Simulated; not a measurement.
# Zn8, r2SCAN: a self-consistent calculation at fixed positions

Program: an electronic-structure code (development build), plane waves with its own PAW datasets. The cell is a slab in vacuum. It was generated, and needn't be a real material.

## Input

Lengths are in Å, energies in eV and positions fractional. Keys for the starting density, mixing and convergence are left out.

```yaml
crystal:
  lattice:
    - [2.563799, 0.0, 0.0]
    - [-1.339312, -2.302942, 0.0]
    - [0.0, 0.0, 33.78937146]
  atoms:
    - { symbol: Zn, position: [0.584697, 0.257882, 0.32973677] }
    - { symbol: Zn, position: [0.419761, 0.154116, 0.46810114] }
    - { symbol: Zn, position: [0.292108, 0.134058, 0.59924394] }
    - { symbol: Zn, position: [0.098527, 0.086183, 0.74844161] }
    - { symbol: Zn, position: [0.28954, 0.669766, 0.25155839] }
    - { symbol: Zn, position: [0.193586, 0.476349, 0.38943225] }
    - { symbol: Zn, position: [0.91565, 0.320573, 0.5319632] }
    - { symbol: Zn, position: [0.894651, 0.383895, 0.67552088] }
kpoints:
  mp_grid: { grid: [8, 8, 1], shift: [0.5, 0.5, 0.0] }
magnetization:
  spin_polarized: false
scf:
  occupations: { method: fermi_dirac, width: 0.0196 }
  lower_state_search: "off"
hamiltonian:
  pseudopotentials: { kind: paw }
  xc: r2scan
efield:
  axis: 3
  dipole_correction: true
basis:
  ecutwfc: 500
```

## Result

- Free energy: -26604.4708 eV per cell, -3325.5588 eV per atom (its zero depends on the PAW datasets)
- Energy extrapolated to zero smearing: -26604.4688 eV per cell
- Valence electrons: 96
- k-points at the start of the run: 32
- Spin: not polarised

Electrons near each atom are the smooth valence density's integral over a sphere (radii in Å: Zn 1.40). The spheres may overlap, only waves up to 11 Å⁻¹ are summed, and the values aren't ionic charges.

| Atom | Electrons |
|---|---|
| Zn 1 | 11.60 |
| Zn 2 | 11.51 |
| Zn 3 | 11.44 |
| Zn 4 | 11.32 |
| Zn 5 | 11.28 |
| Zn 6 | 11.58 |
| Zn 7 | 11.60 |
| Zn 8 | 11.40 |

Long-wave Fourier components of the smooth valence density, as its integral over the cell times exp(-iG·r), in electrons:

| h k l | d, Å | Re | Im |
|---|---|---|---|
| 0 0 1 | 33.789 | -53.7 | -0.48 |
| 0 0 2 | 16.895 | -9.37 | 0.85 |
| 0 0 3 | 11.263 | 13.7 | -0.15 |
| 0 0 4 | 8.447 | 10.7 | -2.29 |
| 0 0 5 | 6.758 | -5.97 | 5.06 |
| 0 0 6 | 5.632 | -7.31 | -5.17 |
| 0 0 7 | 4.827 | -5.08 | 1.10 |
| 0 0 8 | 4.224 | 14.5 | 4.88 |
| 0 0 9 | 3.754 | 3.40 | -8.23 |
| 0 0 10 | 3.379 | -11.8 | 6.40 |
| 0 0 11 | 3.072 | -10.7 | -1.20 |
| 0 0 12 | 2.816 | 17.6 | -3.23 |
| 0 0 13 | 2.599 | 20.2 | 4.57 |
| 0 0 14 | 2.413 | -54.0 | -3.91 |

This state isn't known to be the ground state.
